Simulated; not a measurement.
# K2SnCl6, r2SCANh: a self-consistent calculation at fixed positions

Program: an electronic-structure code (development build), plane waves with its own PAW datasets. The cell is strained, with displaced atoms. It was generated, and needn't be a real material.

## Input

Lengths are in Å, energies in eV and positions fractional. Keys for the starting density, mixing and convergence are left out.

```yaml
crystal:
  lattice:
    - [-0.077566, 4.928583, 4.93601]
    - [4.843587, -0.02753, 4.885974]
    - [4.827429, 4.862389, -0.011372]
  atoms:
    - { symbol: K, position: [0.250429, 0.245365, 0.256558] }
    - { symbol: K, position: [0.738661, 0.755387, 0.754971] }
    - { symbol: Sn, position: [0.025878, 0.000714, 0.993576] }
    - { symbol: Cl, position: [0.756206, 0.258548, 0.233337] }
    - { symbol: Cl, position: [0.263836, 0.729413, 0.240989] }
    - { symbol: Cl, position: [0.250338, 0.749011, 0.74621] }
    - { symbol: Cl, position: [0.740399, 0.251807, 0.756361] }
    - { symbol: Cl, position: [0.234556, 0.254583, 0.752465] }
    - { symbol: Cl, position: [0.760218, 0.763246, 0.232806] }
kpoints:
  mp_grid: { grid: [2, 2, 2], shift: [0, 0, 0] }
magnetization:
  spin_polarized: false
scf:
  occupations: { method: fermi_dirac }
hamiltonian:
  pseudopotentials: { kind: paw }
  xc: r2scanh
basis:
  ecutwfc: 500
```

## Result

The hybrid ran on the mesh above. Its free energy and density were then corrected to a 3×3×3 mesh, by adding the change that an r2SCAN run showed between the two meshes.

- Free energy: -15639.2428 eV per cell, -1737.6936 eV per atom (its zero depends on the PAW datasets)
- Valence electrons: 74
- k-points at the start of the run: 8
- Spin: not polarised

Electrons near each atom are the smooth valence density's integral over a sphere (radii in Å: K 1.40, Sn 1.40, Cl 1.28). The spheres may overlap, only waves up to 11 Å⁻¹ are summed, and the values aren't ionic charges.

| Atom | Electrons |
|---|---|
| K 1 | 7.79 |
| K 2 | 7.79 |
| Sn 3 | 12.31 |
| Cl 4 | 6.26 |
| Cl 5 | 6.27 |
| Cl 6 | 6.25 |
| Cl 7 | 6.23 |
| Cl 8 | 6.31 |
| Cl 9 | 6.25 |

Long-wave Fourier components of the smooth valence density, as the integral over the cell of the density times exp(-iG·r), in electrons:

| h k l | d, Å | Re | Im |
|---|---|---|---|
| 1 0 0 | 5.733 | 11.1 | -1.69 |
| 0 1 0 | 5.655 | 11.1 | -0.11 |
| 0 0 1 | 5.630 | 13.1 | 0.54 |
| 1 1 1 | 5.612 | 12.5 | -1.26 |
| 1 1 0 | 4.916 | 7.94 | -1.81 |
| 1 0 1 | 4.909 | 7.84 | -0.09 |
| 0 1 1 | 4.873 | 7.84 | 1.10 |
| 1 -1 0 | 3.492 | 11.6 | 0.17 |
| 2 1 1 | 3.487 | 11.4 | -2.81 |
| 1 0 -1 | 3.483 | 11.6 | -0.23 |
| 0 1 -1 | 3.460 | 11.7 | -0.32 |
| 1 2 1 | 3.440 | 11.5 | 0.12 |
| 1 1 2 | 3.426 | 11.7 | -2.03 |
| 2 0 1 | 2.984 | 9.84 | -2.18 |

This state isn't known to be the ground state.
